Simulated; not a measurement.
# Be8O8Br, r2SCAN: a self-consistent calculation at fixed positions

Program: an electronic-structure code (development build), plane waves with its own PAW datasets. The cell is a crystal's, with a point defect. It was generated, and needn't be a real material.

## Input

Lengths are in Å, energies in eV and positions fractional. Keys for the starting density, mixing and convergence are left out.

```yaml
crystal:
  lattice:
    - [4.305513, 2.484874, 0.000513]
    - [-2.870696, 4.970362, 0.000248]
    - [0.000316, 0.000415, 4.657047]
  atoms:
    - { symbol: Be, position: [0.161587, 0.256362, 0.995547] }
    - { symbol: Be, position: [0.167528, 0.75548, 0.01769] }
    - { symbol: Be, position: [0.665909, 0.001984, 0.005862] }
    - { symbol: Be, position: [0.663965, 0.502279, 0.004722] }
    - { symbol: Be, position: [0.327917, 0.004374, 0.494501] }
    - { symbol: Be, position: [0.335366, 0.501289, 0.498101] }
    - { symbol: Be, position: [0.83271, 0.247516, 0.496795] }
    - { symbol: Be, position: [0.834292, 0.745823, 0.505867] }
    - { symbol: O, position: [0.171218, 0.244753, 0.377122] }
    - { symbol: O, position: [0.163652, 0.743193, 0.378489] }
    - { symbol: O, position: [0.663022, 0.003736, 0.386259] }
    - { symbol: O, position: [0.664919, 0.49984, 0.378056] }
    - { symbol: O, position: [0.335299, 0.000826, 0.881944] }
    - { symbol: O, position: [0.337592, 0.49873, 0.879236] }
    - { symbol: O, position: [0.839115, 0.25088, 0.877205] }
    - { symbol: O, position: [0.832915, 0.745068, 0.883084] }
    - { symbol: Br, position: [0.488408, 0.25555, 0.735425] }
kpoints:
  mp_grid: { grid: [4, 3, 4], shift: [0.5, 0.0, 0.0] }
magnetization:
  spin_polarized: false
scf:
  occupations: { method: methfessel_paxton, width: 0.1247 }
  lower_state_search: "off"
hamiltonian:
  pseudopotentials: { kind: paw }
  xc: r2scan
basis:
  ecutwfc: 500
```

## Result

- Free energy: -8087.6355 eV per cell, -475.7433 eV per atom (its zero depends on the PAW datasets)
- Energy extrapolated to zero smearing: -8087.6354 eV per cell
- Valence electrons: 71
- k-points at the start of the run: 24
- Spin: not polarised

Electrons near each atom are the smooth valence density's integral over a sphere (radii in Å: Be 1.31, O 0.95, Br 1.40). The spheres may overlap, only waves up to 11 Å⁻¹ are summed, and the values aren't ionic charges.

| Atom | Electrons |
|---|---|
| Be 1 | 3.72 |
| Be 2 | 3.20 |
| Be 3 | 3.33 |
| Be 4 | 3.61 |
| Be 5 | 3.69 |
| Be 6 | 3.75 |
| Be 7 | 3.59 |
| Be 8 | 3.11 |
| O 9 | 5.87 |
| O 10 | 5.85 |
| O 11 | 5.86 |
| O 12 | 5.87 |
| O 13 | 6.01 |
| O 14 | 6.04 |
| O 15 | 5.98 |
| O 16 | 5.83 |
| Br 17 | 8.91 |

Long-wave Fourier components of the smooth valence density, as its integral over the cell times exp(-iG·r), in electrons:

| h k l | d, Å | Re | Im |
|---|---|---|---|
| 0 1 0 | 5.740 | -0.47 | -5.76 |
| 1 0 0 | 4.971 | -5.22 | -0.48 |
| 0 0 1 | 4.657 | -0.43 | 4.51 |
| 1 -1 0 | 3.758 | 0.55 | -4.38 |
| 1 1 0 | 3.757 | -0.43 | 3.86 |
| 0 1 1 | 3.617 | 3.78 | 0.49 |
| 0 1 -1 | 3.616 | -4.10 | 0.70 |
| 1 0 1 | 3.399 | 0.58 | -3.49 |
| 1 0 -1 | 3.398 | 0.65 | 3.41 |
| 1 -1 1 | 2.925 | 2.63 | 0.57 |
| 1 -1 -1 | 2.925 | -2.20 | -0.02 |
| 1 1 1 | 2.925 | -2.67 | -1.06 |
| 1 1 -1 | 2.924 | 2.42 | -0.75 |
| 0 2 0 | 2.870 | -2.95 | -0.91 |

This state isn't known to be the ground state.
